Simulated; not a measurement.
# Cs2Ag2Bi2, PBE: a self-consistent calculation at fixed positions

Program: an electronic-structure code (development build), plane waves with its own PAW datasets. The cell is a known structure type with other elements put in, then strained and with its atoms displaced. It was generated, and needn't be a real material.

## Input

Lengths are in Å, energies in eV and positions fractional. Keys for the starting density, mixing and convergence are left out.

```yaml
crystal:
  lattice:
    - [5.085297, -0.094738, -0.035487]
    - [-2.624694, 4.370689, -0.055465]
    - [-0.06552, -0.156076, 9.166894]
  atoms:
    - { symbol: Cs, position: [0.983443, 0.965067, 0.00155] }
    - { symbol: Cs, position: [0.94667, 0.98066, 0.478247] }
    - { symbol: Ag, position: [0.324387, 0.648285, 0.247795] }
    - { symbol: Ag, position: [0.669481, 0.356339, 0.728497] }
    - { symbol: Bi, position: [0.352416, 0.702981, 0.706454] }
    - { symbol: Bi, position: [0.66491, 0.363302, 0.249399] }
kpoints:
  mp_grid: { grid: [4, 4, 2], shift: [0.5, 0.0, 0.5] }
magnetization:
  spin_polarized: false
scf:
  occupations: { method: fermi_dirac }
  lower_state_search: "off"
hamiltonian:
  pseudopotentials: { kind: paw }
  xc: pbe
basis:
  ecutwfc: 420
```

## Result

- Free energy: -51315.1837 eV per cell, -8552.5306 eV per atom (its zero depends on the PAW datasets)
- Energy extrapolated to zero smearing: -51315.0761 eV per cell
- Valence electrons: 86
- k-points at the start of the run: 16
- Spin: not polarised

Electrons near each atom are the smooth valence density's integral over a sphere (radii in Å: Cs 1.40, Ag 1.40, Bi 1.40). The spheres may overlap, only waves up to 11 Å⁻¹ are summed, and the values aren't ionic charges.

| Atom | Electrons |
|---|---|
| Cs 1 | 6.71 |
| Cs 2 | 6.75 |
| Ag 3 | 18.03 |
| Ag 4 | 18.00 |
| Bi 5 | 12.88 |
| Bi 6 | 12.92 |

Long-wave Fourier components of the smooth valence density, as its integral over the cell times exp(-iG·r), in electrons:

| h k l | d, Å | Re | Im |
|---|---|---|---|
| 0 0 1 | 9.162 | -5.84 | -1.83 |
| 0 0 2 | 4.581 | -41.0 | -9.16 |
| 1 -1 0 | 4.455 | -12.6 | -1.48 |
| 0 1 0 | 4.319 | -18.9 | 4.12 |
| 1 0 0 | 4.309 | -16.4 | 2.57 |
| 1 -1 1 | 4.013 | 11.9 | -4.00 |
| 1 -1 -1 | 3.999 | -7.07 | 0.51 |
| 0 1 -1 | 3.960 | -4.70 | -3.32 |
| 1 0 -1 | 3.945 | 12.2 | 1.02 |
| 0 1 1 | 3.856 | 8.43 | 2.37 |
| 1 0 1 | 3.855 | -6.71 | -2.42 |
| 1 -1 2 | 3.201 | 24.7 | 7.39 |
| 0 1 -2 | 3.198 | 28.3 | -4.57 |
| 1 0 -2 | 3.187 | 28.0 | -4.78 |

This state isn't known to be the ground state.
